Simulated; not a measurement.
# IrMg2, PBEsol with spin-orbit coupling: a self-consistent calculation at fixed positions

Program: an electronic-structure code (development build), plane waves with its own PAW datasets. The cell is a known structure type with other elements put in, then strained and with its atoms displaced. It was generated, and needn't be a real material.

## Input

Lengths are in Å, energies in eV and positions fractional. Keys for the starting density, mixing and convergence are left out.

```yaml
crystal:
  lattice:
    - [0.006206, 2.86459, 2.717897]
    - [2.785933, 0.034546, 2.689557]
    - [2.857495, 2.907812, -0.037016]
  atoms:
    - { symbol: Ir, position: [0.006854, 0.97947, 0.003586], spin: 1, spin_axis: [0.70088, 0.71322, -0.00908] }
    - { symbol: Mg, position: [0.293349, 0.203023, 0.246183] }
    - { symbol: Mg, position: [0.74974, 0.850384, 0.648226] }
kpoints:
  mp_grid: { grid: [6, 6, 6], shift: [0.5, 0.5, 0.0] }
magnetization:
  noncollinear: true
  spin_orbit: true
scf:
  occupations: { method: fermi_dirac }
hamiltonian:
  pseudopotentials: { kind: paw_fr }
  xc: pbesol
basis:
  ecutwfc: 420
```

## Result

- Free energy: -15651.8213 eV per cell, -5217.2738 eV per atom (its zero depends on the PAW datasets)
- Energy extrapolated to zero smearing: -15651.8041 eV per cell
- Valence electrons: 37
- k-points at the start of the run: 216
- Spin: spinor wavefunctions, with every site's spin moment under 0.01 μB

Electrons near each atom are the smooth valence density's integral over a sphere (radii in Å: Ir 1.40, Mg 1.40). The spheres may overlap, only waves up to 11 Å⁻¹ are summed, and the values aren't ionic charges.

| Atom | Electrons |
|---|---|
| Ir 1 | 16.52 |
| Mg 2 | 9.95 |
| Mg 3 | 10.08 |

Long-wave Fourier components of the smooth valence density, as its integral over the cell times exp(-iG·r), in electrons:

| h k l | d, Å | Re | Im |
|---|---|---|---|
| 0 0 1 | 3.292 | 6.69 | -1.78 |
| 1 1 1 | 3.233 | 10.5 | 0.67 |
| 1 0 0 | 3.228 | 8.75 | -0.18 |
| 0 1 0 | 3.183 | 17.0 | 0.28 |
| 1 0 1 | 2.868 | -2.75 | -3.11 |
| 0 1 1 | 2.817 | -4.11 | -1.26 |
| 1 1 0 | 2.722 | -3.28 | 4.65 |
| 1 1 2 | 2.038 | 16.2 | 4.13 |
| 1 -1 0 | 1.983 | 15.0 | -0.63 |
| 1 0 -1 | 1.981 | 15.5 | -5.14 |
| 0 1 -1 | 1.977 | 12.7 | -3.07 |
| 2 1 1 | 1.972 | 16.7 | -1.09 |
| 1 2 1 | 1.935 | 15.2 | -0.37 |
| 1 0 2 | 1.736 | 10.3 | 3.19 |

This state isn't known to be the ground state.
